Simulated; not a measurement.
# Se2V6O12, PBE +U: a self-consistent calculation at fixed positions

Program: an electronic-structure code (development build), plane waves with its own PAW datasets. The cell is a known structure type with other elements put in, at an estimated volume. It was generated, and needn't be a real material.

## Input

Lengths are in Å, energies in eV and positions fractional. Keys for the starting density, mixing and convergence are left out.

```yaml
crystal:
  lattice:
    - [2.54967407, 4.41616713, 0.0]
    - [7.64902221, -4.41616713, 0.0]
    - [-2.54967407, 1.47205538, 4.58171828]
  atoms:
    - { symbol: Se, position: [0.0, 0.148, 0.444] }
    - { symbol: Se, position: [0.5, 0.648, 0.444] }
    - { symbol: V, position: [0.0, 0.648, 0.944] }
    - { symbol: V, position: [0.5, 0.148, 0.944] }
    - { symbol: V, position: [0.0, 0.352, 0.056] }
    - { symbol: V, position: [0.5, 0.852, 0.056] }
    - { symbol: O, position: [0.347, 0.097, 0.25] }
    - { symbol: O, position: [0.847, 0.597, 0.25] }
    - { symbol: O, position: [0.347, 0.403, 0.25] }
    - { symbol: O, position: [0.847, 0.903, 0.25] }
    - { symbol: O, position: [0.306, 0.75, 0.25] }
    - { symbol: O, position: [0.806, 0.25, 0.25] }
    - { symbol: V, position: [0.0, 0.852, 0.556] }
    - { symbol: V, position: [0.5, 0.352, 0.556] }
    - { symbol: O, position: [0.153, 0.403, 0.75] }
    - { symbol: O, position: [0.653, 0.903, 0.75] }
    - { symbol: O, position: [0.153, 0.097, 0.75] }
    - { symbol: O, position: [0.653, 0.597, 0.75] }
    - { symbol: O, position: [0.194, 0.75, 0.75] }
    - { symbol: O, position: [0.694, 0.25, 0.75] }
kpoints:
  mp_grid: { grid: [4, 3, 4], shift: [0.5, 0.0, 0.0] }
magnetization:
  spin_polarized: true
scf:
  occupations: { method: gaussian, width: 0.0175 }
hamiltonian:
  pseudopotentials: { kind: paw }
  xc: pbe
  hubbard:
    projectors: all-electron-ortho-atomic
    sites: [{ species: V, l: d, u_eff: 4.81 }]
basis:
  ecutwfc: 420
```

## Result

- Free energy: -35206.4321 eV per cell, -1760.3216 eV per atom (its zero depends on the PAW datasets)
- Energy extrapolated to zero smearing: -35206.4321 eV per cell
- Valence electrons: 182
- k-points at the start of the run: 24 (the crystal's symmetry wasn't imposed)
- Spin: collinear
- Total spin moment of the cell: about 6.0 μB

Electrons near each atom are the smooth valence density's integral over a sphere (radii in Å: Se 1.40, V 1.40, O 0.95). The spheres may overlap, only waves up to 11 Å⁻¹ are summed, and the values aren't ionic charges. The spin moments are the program's own, from other spheres that don't overlap.

| Atom | Electrons | Spin moment, μB |
|---|---|---|
| Se 1 | 15.42 | 0.03 |
| Se 2 | 15.42 | 0.03 |
| V 3 | 12.85 | 2.03 |
| V 4 | 12.85 | 2.03 |
| V 5 | 12.62 | -1.49 |
| V 6 | 12.62 | -1.49 |
| O 7 | 5.78 | 0.00 |
| O 8 | 5.78 | 0.00 |
| O 9 | 5.78 | 0.00 |
| O 10 | 5.78 | 0.00 |
| O 11 | 5.78 | 0.00 |
| O 12 | 5.78 | 0.00 |
| V 13 | 12.66 | 1.60 |
| V 14 | 12.66 | 1.60 |
| O 15 | 5.78 | -0.01 |
| O 16 | 5.78 | -0.01 |
| O 17 | 5.78 | -0.01 |
| O 18 | 5.78 | -0.01 |
| O 19 | 5.78 | -0.01 |
| O 20 | 5.78 | -0.01 |

Long-wave Fourier components of the smooth valence density, as its integral over the cell times exp(-iG·r), in electrons:

| h k l | d, Å | Re | Im |
|---|---|---|---|
| 0 0 1 | 4.582 | -4.81 | -1.57 |
| 1 -1 0 | 4.205 | 2.95 | 3.96 |
| 0 2 -1 | 4.205 | 2.95 | 3.96 |
| 1 1 0 | 4.205 | 2.95 | -3.96 |
| 1 -1 1 | 3.715 | -29.1 | -5.24 |
| 0 2 0 | 3.715 | -29.1 | -5.24 |
| 1 1 -1 | 3.715 | -29.1 | 5.24 |
| 1 -1 -1 | 2.712 | -50.2 | -2.59 |
| 0 2 -2 | 2.712 | -50.2 | -2.59 |
| 1 1 1 | 2.712 | -50.2 | 2.59 |
| 1 -3 1 | 2.550 | 39.7 | -0.03 |
| 2 0 0 | 2.550 | 39.7 | 0.03 |
| 1 3 -1 | 2.550 | 39.7 | -0.03 |
| 1 -1 2 | 2.334 | -0.26 | 4.13 |

This state isn't known to be the ground state.
